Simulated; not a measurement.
# SeSc, r2SCAN: a self-consistent calculation at fixed positions

Program: an electronic-structure code (development build), plane waves with its own PAW datasets. The cell is strained, with displaced atoms. It was generated, and needn't be a real material.

## Input

Lengths are in Å, energies in eV and positions fractional. Keys for the starting density, mixing and convergence are left out.

```yaml
crystal:
  lattice:
    - [0.020514, 2.74264, 2.764197]
    - [2.776608, 0.066533, 2.718178]
    - [2.751389, 2.671402, 0.091752]
  atoms:
    - { symbol: Se, position: [0.527803, 0.512122, 0.492973] }
    - { symbol: Sc, position: [0.071371, 0.918398, 0.030836] }
kpoints:
  mp_grid: { grid: [6, 6, 6], shift: [0.5, 0.0, 0.0] }
magnetization:
  spin_polarized: false
scf:
  occupations: { method: gaussian, width: 0.0982 }
  lower_state_search: "off"
hamiltonian:
  pseudopotentials: { kind: paw }
  xc: r2scan
basis:
  ecutwfc: 500
```

## Result

- Free energy: -7622.0199 eV per cell, -3811.0099 eV per atom (its zero depends on the PAW datasets)
- Energy extrapolated to zero smearing: -7622.0181 eV per cell
- Valence electrons: 27
- k-points at the start of the run: 108
- Spin: not polarised

Electrons near each atom are the smooth valence density's integral over a sphere (radii in Å: Se 1.40, Sc 1.40). The spheres may overlap, only waves up to 11 Å⁻¹ are summed, and the values aren't ionic charges.

| Atom | Electrons |
|---|---|
| Se 1 | 15.40 |
| Sc 2 | 9.67 |

Long-wave Fourier components of the smooth valence density, as the integral over the cell of the density times exp(-iG·r), in electrons:

| h k l | d, Å | Re | Im |
|---|---|---|---|
| 1 1 1 | 3.195 | -4.55 | 1.49 |
| 1 0 0 | 3.164 | -5.21 | -0.93 |
| 0 1 0 | 3.089 | -5.48 | 4.09 |
| 0 0 1 | 3.052 | -4.77 | -1.75 |
| 0 1 1 | 2.753 | 15.9 | 1.53 |
| 1 1 0 | 2.692 | 15.5 | -2.13 |
| 1 0 1 | 2.671 | 14.5 | -4.73 |
| 2 1 1 | 1.947 | 10.3 | -4.94 |
| 1 2 1 | 1.941 | 10.9 | -0.65 |
| 1 -1 0 | 1.919 | 9.63 | -3.88 |
| 1 1 2 | 1.915 | 11.0 | -2.41 |
| 1 0 -1 | 1.909 | 10.9 | -2.57 |
| 0 1 -1 | 1.849 | 9.87 | 1.48 |
| 1 2 2 | 1.667 | -3.15 | 2.05 |

This state isn't known to be the ground state.
